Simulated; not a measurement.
# Rb2Te2Pd2, a composed functional: a self-consistent calculation at fixed positions

Program: an electronic-structure code (development build), plane waves with its own PAW datasets. The cell is a known structure type with other elements put in, then strained and with its atoms displaced. It was generated, and needn't be a real material.

## Input

Lengths are in Å, energies in eV and positions fractional. Keys for the starting density, mixing and convergence are left out.

```yaml
crystal:
  lattice:
    - [4.643594, 0.038326, 0.011223]
    - [-2.288606, 3.984257, -0.029586]
    - [0.024877, -0.061362, 10.388546]
  atoms:
    - { symbol: Rb, position: [0.982433, 0.957605, 0.981723] }
    - { symbol: Rb, position: [0.991071, 0.986796, 0.498521] }
    - { symbol: Te, position: [0.368032, 0.687096, 0.760232] }
    - { symbol: Te, position: [0.653593, 0.308078, 0.26588] }
    - { symbol: Pd, position: [0.339641, 0.637365, 0.244907] }
    - { symbol: Pd, position: [0.648507, 0.357515, 0.759926] }
kpoints:
  mp_grid: { grid: [3, 4, 1], shift: [0, 0, 0] }
magnetization:
  spin_polarized: false
scf:
  occupations: { method: gaussian, width: 0.2654 }
hamiltonian:
  pseudopotentials: { kind: paw }
  xc:
    exchange: pbe
    correlation: pbe
    exx: { coeff: 0.173, omega: 0.279 }
basis:
  ecutwfc: 420
```

## Result

The hybrid ran on the mesh above. Its free energy and density were then corrected to a 5×5×2 mesh, by adding the change that a PBE run showed between the two meshes.

- Free energy: -34456.7243 eV per cell, -5742.7874 eV per atom (its zero depends on the PAW datasets)
- Valence electrons: 86
- k-points at the start of the run: 7
- Spin: not polarised

Electrons near each atom are the smooth valence density's integral over a sphere (radii in Å: Rb 1.40, Te 1.40, Pd 1.40). The spheres may overlap, only waves up to 11 Å⁻¹ are summed, and the values aren't ionic charges.

| Atom | Electrons |
|---|---|
| Rb 1 | 7.48 |
| Rb 2 | 7.47 |
| Te 3 | 14.23 |
| Te 4 | 14.15 |
| Pd 5 | 17.26 |
| Pd 6 | 17.34 |

Long-wave Fourier components of the smooth valence density, as its integral over the cell times exp(-iG·r), in electrons:

| h k l | d, Å | Re | Im |
|---|---|---|---|
| 0 0 1 | 10.388 | 1.04 | 0.89 |
| 0 0 2 | 5.194 | -43.5 | 6.86 |
| 1 0 0 | 4.046 | -19.2 | 1.33 |
| 0 1 0 | 4.003 | -15.5 | 1.53 |
| 1 -1 0 | 3.988 | -7.97 | -0.24 |
| 1 0 -1 | 3.772 | 4.40 | 0.63 |
| 1 0 1 | 3.768 | -5.69 | -2.33 |
| 0 1 -1 | 3.750 | -0.93 | 1.77 |
| 1 -1 1 | 3.736 | 6.79 | 3.18 |
| 0 1 1 | 3.720 | -0.81 | 2.84 |
| 1 -1 -1 | 3.710 | -6.98 | -2.20 |
| 0 0 3 | 3.463 | -2.83 | 1.39 |
| 1 0 -2 | 3.194 | 37.4 | 1.97 |
| 1 0 2 | 3.189 | 32.0 | -0.80 |

This state isn't known to be the ground state.
